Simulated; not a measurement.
# La3Al3Au3, a composed functional: a self-consistent calculation at fixed positions

Program: an electronic-structure code (development build), plane waves with its own PAW datasets. The cell is a known structure type with other elements put in, at an estimated volume. It was generated, and needn't be a real material.

## Input

Lengths are in Å, energies in eV and positions fractional. Keys for the starting density, mixing and convergence are left out.

```yaml
crystal:
  lattice:
    - [7.813616, 0.0, 0.0]
    - [-3.906808, 6.76679, 0.0]
    - [0.0, 0.0, 4.263439]
  atoms:
    - { symbol: La, position: [0.58449, 0.0, 0.0] }
    - { symbol: La, position: [0.41551, 0.41551, 0.0] }
    - { symbol: La, position: [0.0, 0.58449, 0.0] }
    - { symbol: Al, position: [0.239, 0.0, 0.5] }
    - { symbol: Al, position: [0.761, 0.761, 0.5] }
    - { symbol: Al, position: [0.0, 0.239, 0.5] }
    - { symbol: Au, position: [0.3333, 0.6667, 0.5] }
    - { symbol: Au, position: [0.6667, 0.3333, 0.5] }
    - { symbol: Au, position: [0.0, 0.0, 0.0] }
kpoints:
  mp_grid: { grid: [2, 2, 3], shift: [0, 0, 0] }
magnetization:
  spin_polarized: false
scf:
  occupations: { method: fermi_dirac, width: 0.0882 }
hamiltonian:
  pseudopotentials: { kind: paw }
  xc: { exchange: pbesol, correlation: pbesol, exx: { coeff: 0.345 } }
basis:
  ecutwfc: 420
```

## Result

The hybrid ran on the mesh above. Its free energy and density were then corrected to a 3×3×4 mesh, by adding the change that a PBEsol run showed between the two meshes.

- Free energy: -59383.7573 eV per cell, -6598.1953 eV per atom (its zero depends on the PAW datasets)
- Valence electrons: 99
- k-points at the start of the run: 6
- Spin: not polarised

Electrons near each atom are the smooth valence density's integral over a sphere (radii in Å: La 1.40, Al 1.40, Au 1.40). The spheres may overlap, only waves up to 11 Å⁻¹ are summed, and the values aren't ionic charges.

| Atom | Electrons |
|---|---|
| La 1 | 8.10 |
| La 2 | 8.10 |
| La 3 | 8.10 |
| Al 4 | 1.84 |
| Al 5 | 1.84 |
| Al 6 | 1.84 |
| Au 7 | 17.92 |
| Au 8 | 17.92 |
| Au 9 | 17.92 |

Long-wave Fourier components of the smooth valence density, as the integral over the cell of the density times exp(-iG·r), in electrons:

| h k l | d, Å | Re | Im |
|---|---|---|---|
| 0 1 0 | 6.767 | -3.78 | 0.00 |
| 1 0 0 | 6.767 | -3.78 | 0.00 |
| 1 -1 0 | 6.767 | -3.79 | 0.00 |
| 0 0 1 | 4.263 | -0.08 | 0.00 |
| 1 1 0 | 3.907 | 34.5 | 8.71 |
| 1 -2 0 | 3.907 | 34.5 | 8.70 |
| 2 -1 0 | 3.907 | 34.5 | -8.70 |
| 0 1 1 | 3.607 | 22.3 | -0.01 |
| 0 1 -1 | 3.607 | 22.3 | -0.01 |
| 1 0 1 | 3.607 | 22.3 | -0.01 |
| 1 0 -1 | 3.607 | 22.3 | -0.01 |
| 1 -1 1 | 3.607 | 22.4 | 0.00 |
| 1 -1 -1 | 3.607 | 22.4 | 0.00 |
| 0 2 0 | 3.383 | 8.53 | 0.00 |

This state isn't known to be the ground state.
